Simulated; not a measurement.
# Al2LuB2, r2SCAN: a self-consistent calculation at fixed positions

Program: an electronic-structure code (development build), plane waves with its own PAW datasets. The cell is a known structure type with other elements put in, then strained and with its atoms displaced. It was generated, and needn't be a real material.

## Input

Lengths are in Å, energies in eV and positions fractional. Keys for the starting density, mixing and convergence are left out.

```yaml
crystal:
  lattice:
    - [3.760031, 0.005281, -0.065881]
    - [-1.875442, 3.2151, 0.036197]
    - [-0.104761, 0.005979, 5.944846]
  atoms:
    - { symbol: Al, position: [0.39382, 0.705664, 0.660919] }
    - { symbol: Al, position: [0.640473, 0.387041, 0.355494] }
    - { symbol: Lu, position: [0.943194, 0.922981, 0.984086] }
    - { symbol: B, position: [0.423113, 0.735329, 0.293803] }
    - { symbol: B, position: [0.679617, 0.319348, 0.75385] }
kpoints:
  mp_grid: { grid: [6, 6, 3], shift: [0.5, 0.5, 0.5] }
magnetization:
  spin_polarized: false
scf:
  occupations: { method: fermi_dirac }
  lower_state_search: "off"
hamiltonian:
  pseudopotentials: { kind: paw }
  xc: r2scan
basis:
  ecutwfc: 500
```

## Result

- Free energy: -16137.5836 eV per cell, -3227.5167 eV per atom (its zero depends on the PAW datasets)
- Energy extrapolated to zero smearing: -16137.5540 eV per cell
- Valence electrons: 37
- k-points at the start of the run: 54
- Spin: not polarised

Electrons near each atom are the smooth valence density's integral over a sphere (radii in Å: Al 1.40, Lu 1.40, B 1.15). The spheres may overlap, only waves up to 11 Å⁻¹ are summed, and the values aren't ionic charges.

| Atom | Electrons |
|---|---|
| Al 1 | 2.63 |
| Al 2 | 2.59 |
| Lu 3 | 23.10 |
| B 4 | 2.94 |
| B 5 | 2.94 |

Long-wave Fourier components of the smooth valence density, as its integral over the cell times exp(-iG·r), in electrons:

| h k l | d, Å | Re | Im |
|---|---|---|---|
| 0 0 1 | 5.942 | 19.3 | 2.44 |
| 1 0 0 | 3.249 | 13.6 | 7.19 |
| 1 -1 0 | 3.241 | 15.9 | -2.02 |
| 0 1 0 | 3.218 | 14.3 | 8.75 |
| 0 0 2 | 2.971 | 13.7 | 4.34 |
| 1 0 -1 | 2.887 | 18.4 | 3.91 |
| 1 -1 -1 | 2.884 | 14.9 | -3.58 |
| 0 1 1 | 2.832 | 16.1 | 8.39 |
| 0 1 -1 | 2.827 | 13.6 | 6.07 |
| 1 0 1 | 2.817 | 14.1 | 8.00 |
| 1 -1 1 | 2.809 | 18.3 | -1.34 |
| 1 0 -2 | 2.225 | 14.5 | 2.05 |
| 1 -1 -2 | 2.225 | 14.2 | -4.31 |
| 0 1 2 | 2.185 | 10.5 | 8.57 |

This state isn't known to be the ground state.
